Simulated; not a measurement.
# HfCoO3, PBE0: a self-consistent calculation at fixed positions

Program: an electronic-structure code (development build), plane waves with its own PAW datasets. The cell is a known structure type with other elements put in, at an estimated volume. It was generated, and needn't be a real material.

## Input

Lengths are in Å, energies in eV and positions fractional. Keys for the starting density, mixing and convergence are left out.

```yaml
crystal:
  lattice:
    - [3.53590005, 0.0, 0.0]
    - [0.0, 3.53590005, 0.0]
    - [0.0, 0.0, 3.58082373]
  atoms:
    - { symbol: Hf, position: [0.0, 0.0, 0.0] }
    - { symbol: Co, position: [0.5, 0.5, 0.476], spin: 3.0 }
    - { symbol: O, position: [0.5, 0.5, 0.043] }
    - { symbol: O, position: [0.0, 0.5, 0.533] }
    - { symbol: O, position: [0.5, 0.0, 0.533] }
kpoints:
  mp_grid: { grid: [5, 5, 5], shift: [0, 0, 0] }
magnetization:
  spin_polarized: true
scf:
  occupations: { method: fermi_dirac, width: 0.1035 }
hamiltonian:
  pseudopotentials: { kind: paw }
  xc: pbe0
basis:
  ecutwfc: 420
```

## Result

- Free energy: -22544.1881 eV per cell, -4508.8376 eV per atom (its zero depends on the PAW datasets)
- Energy extrapolated to zero smearing: -22544.1815 eV per cell
- Valence electrons: 61
- k-points at the start of the run: 18
- Spin: collinear
- Total spin moment of the cell: about -0.4 μB

Electrons near each atom are the smooth valence density's integral over a sphere (radii in Å: Hf 1.40, Co 1.39, O 0.95). The spheres may overlap, only waves up to 11 Å⁻¹ are summed, and the values aren't ionic charges. The spin moments are the program's own, from other spheres that don't overlap.

| Atom | Electrons | Spin moment, μB |
|---|---|---|
| Hf 1 | 23.66 | 0.02 |
| Co 2 | 20.26 | -0.41 |
| O 3 | 6.03 | 0.02 |
| O 4 | 5.89 | 0.01 |
| O 5 | 5.89 | 0.01 |

Long-wave Fourier components of the smooth valence density, as its integral over the cell times exp(-iG·r), in electrons:

| h k l | d, Å | Re | Im |
|---|---|---|---|
| 0 0 1 | 3.581 | 0.78 | -1.28 |
| 0 1 0 | 3.536 | 0.58 | 0.00 |
| 1 0 0 | 3.536 | 0.58 | 0.00 |
| 0 1 1 | 2.516 | 22.6 | 2.81 |
| 0 1 -1 | 2.516 | 22.6 | -2.81 |
| 1 0 1 | 2.516 | 22.6 | 2.81 |
| 1 0 -1 | 2.516 | 22.6 | -2.81 |
| 1 1 0 | 2.500 | 22.5 | 0.00 |
| 1 -1 0 | 2.500 | 22.5 | 0.00 |
| 1 1 1 | 2.050 | 12.0 | -3.66 |
| 1 1 -1 | 2.050 | 12.0 | 3.66 |
| 1 -1 1 | 2.050 | 12.0 | -3.66 |
| 1 -1 -1 | 2.050 | 12.0 | 3.66 |
| 0 0 2 | 1.790 | 25.9 | -0.82 |

This state isn't known to be the ground state. A hybrid can settle in a wrong state on a partly filled d or f shell, so these values are doubtful.
